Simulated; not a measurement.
# PbO6Li8, a composed functional: a self-consistent calculation at fixed positions

Program: an electronic-structure code (development build), plane waves with its own PAW datasets. The cell is a slab in vacuum. It was generated, and needn't be a real material.

## Input

Lengths are in Å, energies in eV and positions fractional. Keys for the starting density, mixing and convergence are left out.

```yaml
crystal:
  lattice:
    - [6.194683, 0.0, 0.0]
    - [-0.042492, 5.588848, 0.0]
    - [0.0, 0.0, 20.7283811]
  atoms:
    - { symbol: Pb, position: [0.849672, 0.827246, 0.47268266] }
    - { symbol: O, position: [0.050478, 0.15609, 0.50274188] }
    - { symbol: O, position: [0.915267, 0.676257, 0.57419406] }
    - { symbol: O, position: [0.165155, 0.661119, 0.44453498] }
    - { symbol: O, position: [0.663919, 0.50551, 0.43863945] }
    - { symbol: O, position: [0.406684, 0.471183, 0.57339714] }
    - { symbol: O, position: [0.545817, 0.000721, 0.50460254] }
    - { symbol: Li, position: [0.033152, 0.320997, 0.41006579] }
    - { symbol: Li, position: [0.689966, 0.306873, 0.53404233] }
    - { symbol: Li, position: [0.966297, 0.013023, 0.58993421] }
    - { symbol: Li, position: [0.108709, 0.454902, 0.52164959] }
    - { symbol: Li, position: [0.276648, 0.987322, 0.44728839] }
    - { symbol: Li, position: [0.335967, 0.138948, 0.5563359] }
    - { symbol: Li, position: [0.600002, 0.180249, 0.41848637] }
    - { symbol: Li, position: [0.453083, 0.650372, 0.49939152] }
kpoints:
  mp_grid: { grid: [3, 3, 1], shift: [0.0, 0.5, 0.0] }
magnetization:
  spin_polarized: false
scf:
  occupations: { method: fermi_dirac, width: 0.0579 }
  lower_state_search: "off"
hamiltonian:
  pseudopotentials: { kind: paw }
  xc: { exchange: b88, correlation: lyp }
efield:
  axis: 3
  dipole_correction: true
basis:
  ecutwfc: 420
```

## Result

- Free energy: -16995.1201 eV per cell, -1133.0080 eV per atom (its zero depends on the PAW datasets)
- Energy extrapolated to zero smearing: -16995.0804 eV per cell
- Valence electrons: 74
- k-points at the start of the run: 5
- Spin: not polarised

Electrons near each atom are the smooth valence density's integral over a sphere (radii in Å: Pb 1.40, O 0.95, Li 1.40). The spheres may overlap, only waves up to 11 Å⁻¹ are summed, and the values aren't ionic charges.

| Atom | Electrons |
|---|---|
| Pb 1 | 12.10 |
| O 2 | 5.66 |
| O 3 | 5.49 |
| O 4 | 5.58 |
| O 5 | 5.56 |
| O 6 | 5.48 |
| O 7 | 5.65 |
| Li 8 | 2.63 |
| Li 9 | 2.93 |
| Li 10 | 2.94 |
| Li 11 | 3.95 |
| Li 12 | 3.28 |
| Li 13 | 3.47 |
| Li 14 | 3.05 |
| Li 15 | 3.70 |

Long-wave Fourier components of the smooth valence density, as its integral over the cell times exp(-iG·r), in electrons:

| h k l | d, Å | Re | Im |
|---|---|---|---|
| 0 0 1 | 20.728 | -69.3 | -1.26 |
| 0 0 2 | 10.364 | 56.5 | 2.58 |
| 0 0 3 | 6.910 | -38.9 | -3.98 |
| 1 0 0 | 6.194 | 6.44 | 5.86 |
| 1 0 1 | 5.935 | -4.21 | -5.97 |
| 1 0 -1 | 5.935 | -7.70 | -5.24 |
| 0 1 0 | 5.589 | -1.74 | 7.60 |
| 0 1 1 | 5.396 | 1.63 | -7.88 |
| 0 1 -1 | 5.396 | -0.17 | -6.62 |
| 1 0 2 | 5.317 | 1.44 | 5.77 |
| 1 0 -2 | 5.317 | 7.82 | 4.04 |
| 0 0 4 | 5.182 | 20.6 | 5.41 |
| 0 1 2 | 4.919 | -0.26 | 7.45 |
| 0 1 -2 | 4.919 | 4.24 | 5.07 |

This state isn't known to be the ground state.
